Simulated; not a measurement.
# CuO4N4H6, PBE: a self-consistent calculation at fixed positions

Program: an electronic-structure code (development build), plane waves with its own PAW datasets. The cell is disordered. It was generated, and needn't be a real material.

## Input

Lengths are in Å, energies in eV and positions fractional. Keys for the starting density, mixing and convergence are left out.

```yaml
crystal:
  lattice:
    - [4.439252, -0.499437, 0.407031]
    - [-0.458033, 6.166434, -0.844017]
    - [0.023738, 0.77913, 5.305559]
  atoms:
    - { symbol: Cu, position: [0.937532, 0.042241, 0.329761] }
    - { symbol: O, position: [0.789572, 0.032674, 0.839784] }
    - { symbol: O, position: [0.909839, 0.66124, 0.568677] }
    - { symbol: O, position: [0.916588, 0.737827, 0.961825] }
    - { symbol: O, position: [0.731735, 0.326592, 0.652375] }
    - { symbol: "N", position: [0.060408, 0.470395, 0.145385] }
    - { symbol: "N", position: [0.384312, 0.800293, 0.191207] }
    - { symbol: "N", position: [0.34877, 0.226316, 0.941969] }
    - { symbol: "N", position: [0.350331, 0.944186, 0.659205] }
    - { symbol: H, position: [0.680175, 0.522988, 0.311492] }
    - { symbol: H, position: [0.313379, 0.244422, 0.593471] }
    - { symbol: H, position: [0.33099, 0.655007, 0.519829] }
    - { symbol: H, position: [0.603189, 0.278862, 0.21321] }
    - { symbol: H, position: [0.499163, 0.645971, 0.89756] }
    - { symbol: H, position: [0.341995, 0.382612, 0.347793] }
kpoints:
  mp_grid: { grid: [4, 3, 4], shift: [0.5, 0.0, 0.0] }
magnetization:
  spin_polarized: false
scf:
  occupations: { method: fermi_dirac }
  lower_state_search: "off"
hamiltonian:
  pseudopotentials: { kind: paw }
  xc: pbe
basis:
  ecutwfc: 420
```

## Result

- Free energy: -10482.3628 eV per cell, -698.8242 eV per atom (its zero depends on the PAW datasets)
- Energy extrapolated to zero smearing: -10482.1991 eV per cell
- Valence electrons: 69
- k-points at the start of the run: 24
- Spin: not polarised

Electrons near each atom are the smooth valence density's integral over a sphere (radii in Å: Cu 1.40, O 0.95, N 1.02, H 0.66). The spheres may overlap, only waves up to 11 Å⁻¹ are summed, and the values aren't ionic charges.

| Atom | Electrons |
|---|---|
| Cu 1 | 17.72 |
| O 2 | 5.15 |
| O 3 | 5.19 |
| O 4 | 5.15 |
| O 5 | 5.17 |
| N 6 | 4.11 |
| N 7 | 4.10 |
| N 8 | 4.09 |
| N 9 | 4.07 |
| H 10 | 0.40 |
| H 11 | 0.41 |
| H 12 | 0.38 |
| H 13 | 0.43 |
| H 14 | 0.35 |
| H 15 | 0.48 |

Long-wave Fourier components of the smooth valence density, as its integral over the cell times exp(-iG·r), in electrons:

| h k l | d, Å | Re | Im |
|---|---|---|---|
| 0 1 0 | 6.119 | 15.7 | -0.63 |
| 0 0 1 | 5.345 | -3.57 | -5.90 |
| 1 0 0 | 4.385 | 18.1 | 10.2 |
| 0 1 1 | 4.077 | -4.24 | -4.39 |
| 0 1 -1 | 3.976 | -4.16 | 8.58 |
| 1 -1 0 | 3.950 | 5.34 | 1.52 |
| 1 0 1 | 3.534 | -8.28 | -16.1 |
| 1 1 0 | 3.273 | 9.32 | 6.00 |
| 1 -1 1 | 3.267 | 12.5 | -9.16 |
| 1 0 -1 | 3.262 | -2.03 | 6.41 |
| 1 -1 -1 | 3.094 | -14.2 | 9.38 |
| 0 2 0 | 3.060 | 6.80 | -6.20 |
| 1 1 1 | 2.888 | -11.7 | -5.39 |
| 1 -2 0 | 2.778 | 6.94 | 16.2 |

This state isn't known to be the ground state.
